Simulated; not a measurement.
# C4B4Dy2Ce6Tl2, PBE: a self-consistent calculation at fixed positions

Program: an electronic-structure code (development build), plane waves with its own PAW datasets. The cell is a stack of two films. It was generated, and needn't be a real material.

## Input

Lengths are in Å, energies in eV and positions fractional. Keys for the starting density, mixing and convergence are left out.

```yaml
crystal:
  lattice:
    - [5.167228, 0.020894, 0.008581]
    - [-0.020894, -5.114121, 0.023217]
    - [0.022741, -0.061532, 13.64716]
  atoms:
    - { symbol: C, position: [0.22585, 0.898116, 0.068384] }
    - { symbol: C, position: [0.728128, 0.073156, 0.072847] }
    - { symbol: C, position: [0.896488, 0.581696, 0.067211] }
    - { symbol: C, position: [0.392741, 0.390669, 0.069312] }
    - { symbol: B, position: [0.423616, 0.085017, 0.064392] }
    - { symbol: B, position: [0.912968, 0.858182, 0.07109] }
    - { symbol: B, position: [0.689721, 0.38215, 0.069409] }
    - { symbol: B, position: [0.192723, 0.604301, 0.068186] }
    - { symbol: Dy, position: [0.554642, 0.722212, 0.202908] }
    - { symbol: Dy, position: [0.054868, 0.228415, 0.205482] }
    - { symbol: Ce, position: [0.842431, 0.496022, 0.387555] }
    - { symbol: Ce, position: [0.849249, 0.496689, 0.734472] }
    - { symbol: Ce, position: [0.871687, 0.993433, 0.561971] }
    - { symbol: Ce, position: [0.862988, 0.989777, 0.902479] }
    - { symbol: Ce, position: [0.349893, 0.496126, 0.561418] }
    - { symbol: Ce, position: [0.368816, 0.483258, 0.900163] }
    - { symbol: Tl, position: [0.353466, 0.991826, 0.38819] }
    - { symbol: Tl, position: [0.351934, 0.976489, 0.734289] }
kpoints:
  mp_grid: { grid: [4, 4, 2], shift: [0.5, 0.5, 0.5] }
magnetization:
  spin_polarized: false
scf:
  occupations: { method: fermi_dirac }
  lower_state_search: "off"
hamiltonian:
  pseudopotentials: { kind: paw }
  xc: pbe
basis:
  ecutwfc: 420
```

## Result

- Free energy: -85173.7286 eV per cell, -4731.8738 eV per atom (its zero depends on the PAW datasets)
- Energy extrapolated to zero smearing: -85172.4212 eV per cell
- Valence electrons: 166
- k-points at the start of the run: 16
- Spin: not polarised

Electrons near each atom are the smooth valence density's integral over a sphere (radii in Å: C 1.06, B 1.15, Dy 1.40, Ce 1.40, Tl 1.40). The spheres may overlap, only waves up to 11 Å⁻¹ are summed, and the values aren't ionic charges.

| Atom | Electrons |
|---|---|
| C 1 | 4.49 |
| C 2 | 4.45 |
| C 3 | 4.57 |
| C 4 | 4.49 |
| B 5 | 4.13 |
| B 6 | 4.38 |
| B 7 | 4.03 |
| B 8 | 4.19 |
| Dy 9 | 18.02 |
| Dy 10 | 17.99 |
| Ce 11 | 9.44 |
| Ce 12 | 9.44 |
| Ce 13 | 9.38 |
| Ce 14 | 9.46 |
| Ce 15 | 9.38 |
| Ce 16 | 9.47 |
| Tl 17 | 11.38 |
| Tl 18 | 11.39 |

Long-wave Fourier components of the smooth valence density, as its integral over the cell times exp(-iG·r), in electrons:

| h k l | d, Å | Re | Im |
|---|---|---|---|
| 0 0 1 | 13.647 | 12.6 | -18.5 |
| 0 0 2 | 6.823 | -11.0 | -17.0 |
| 1 0 0 | 5.167 | -2.27 | -3.10 |
| 0 1 0 | 5.114 | 3.19 | 1.88 |
| 1 0 1 | 4.838 | 1.25 | 1.96 |
| 1 0 -1 | 4.827 | -0.76 | 2.29 |
| 0 1 1 | 4.803 | -2.76 | 0.98 |
| 0 1 -1 | 4.774 | -0.88 | -1.13 |
| 0 0 3 | 4.549 | -14.9 | -3.01 |
| 1 0 2 | 4.126 | 2.31 | -0.74 |
| 1 0 -2 | 4.113 | 0.47 | 2.91 |
| 0 1 2 | 4.110 | -0.10 | 1.47 |
| 0 1 -2 | 4.074 | -2.10 | -2.37 |
| 1 -1 0 | 3.650 | 9.51 | 14.7 |

This state isn't known to be the ground state.
